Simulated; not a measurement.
# Si6S6Hf6, PBE: a self-consistent calculation at fixed positions

Program: an electronic-structure code (development build), plane waves with its own PAW datasets. The cell is a slab in vacuum. It was generated, and needn't be a real material.

## Input

Lengths are in Å, energies in eV and positions fractional. Keys for the starting density, mixing and convergence are left out.

```yaml
crystal:
  lattice:
    - [8.979209, 0.0, 0.0]
    - [0.00987, -3.583623, 0.0]
    - [0.0, 0.0, 23.78781391]
  atoms:
    - { symbol: Si, position: [0.933734, 0.033385, 0.32080897] }
    - { symbol: Si, position: [0.786095, 0.072586, 0.47444872] }
    - { symbol: Si, position: [0.643129, 0.975265, 0.61604509] }
    - { symbol: Si, position: [0.916609, 0.52587, 0.39677608] }
    - { symbol: Si, position: [0.686562, 0.591114, 0.53608028] }
    - { symbol: Si, position: [0.532593, 0.555673, 0.68333869] }
    - { symbol: S, position: [0.449993, 0.528491, 0.40798152] }
    - { symbol: S, position: [0.277018, 0.55841, 0.5545124] }
    - { symbol: S, position: [0.174222, 0.399192, 0.6931039] }
    - { symbol: S, position: [0.341386, 0.004815, 0.3068961] }
    - { symbol: S, position: [0.216713, 0.030215, 0.44393367] }
    - { symbol: S, position: [0.03925, 0.96605, 0.58811965] }
    - { symbol: Hf, position: [0.161626, 0.497659, 0.36267859] }
    - { symbol: Hf, position: [0.006398, 0.462617, 0.49912046] }
    - { symbol: Hf, position: [0.865819, 0.483709, 0.64100108] }
    - { symbol: Hf, position: [0.639167, 0.930194, 0.3607094] }
    - { symbol: Hf, position: [0.463205, 0.008471, 0.50136237] }
    - { symbol: Hf, position: [0.315362, 0.995847, 0.62540822] }
kpoints:
  mp_grid: { grid: [2, 5, 1], shift: [0.5, 0.0, 0.0] }
magnetization:
  spin_polarized: false
scf:
  occupations: { method: fermi_dirac }
hamiltonian:
  pseudopotentials: { kind: paw }
  xc: pbe
basis:
  ecutwfc: 420
efield:
  axis: 3
  dipole_correction: true
```

## Result

- Free energy: -103564.2259 eV per cell, -5753.5681 eV per atom (its zero depends on the PAW datasets)
- Energy extrapolated to zero smearing: -103564.1147 eV per cell
- Valence electrons: 216
- k-points at the start of the run: 5
- Spin: not polarised

Electrons near each atom are the smooth valence density's integral over a sphere (radii in Å: Si 1.40, S 1.32, Hf 1.40). The spheres may overlap, only waves up to 11 Å⁻¹ are summed, and the values aren't ionic charges.

| Atom | Electrons |
|---|---|
| Si 1 | 3.20 |
| Si 2 | 3.50 |
| Si 3 | 3.49 |
| Si 4 | 3.66 |
| Si 5 | 3.54 |
| Si 6 | 3.06 |
| S 7 | 5.38 |
| S 8 | 5.61 |
| S 9 | 5.22 |
| S 10 | 5.20 |
| S 11 | 5.44 |
| S 12 | 5.44 |
| Hf 13 | 24.01 |
| Hf 14 | 23.98 |
| Hf 15 | 23.78 |
| Hf 16 | 23.72 |
| Hf 17 | 23.90 |
| Hf 18 | 24.08 |

Long-wave Fourier components of the smooth valence density, as the integral over the cell of the density times exp(-iG·r), in electrons:

| h k l | d, Å | Re | Im |
|---|---|---|---|
| 0 0 1 | 23.788 | -162 | -0.69 |
| 0 0 2 | 11.894 | 45.1 | -0.58 |
| 1 0 0 | 8.979 | 4.24 | -23.1 |
| 1 0 1 | 8.401 | -2.68 | 25.4 |
| 1 0 -1 | 8.401 | -2.87 | 9.52 |
| 0 0 3 | 7.929 | 41.1 | 3.67 |
| 1 0 2 | 7.166 | -2.10 | -15.8 |
| 1 0 -2 | 7.166 | 0.93 | 2.14 |
| 0 0 4 | 5.947 | -46.8 | -6.00 |
| 1 0 3 | 5.944 | 7.09 | 3.43 |
| 1 0 -3 | 5.944 | -0.74 | -1.67 |
| 1 0 4 | 4.958 | -7.57 | 5.71 |
| 1 0 -4 | 4.958 | 2.62 | -5.49 |
| 0 0 5 | 4.758 | -7.13 | 4.69 |

This state isn't known to be the ground state.
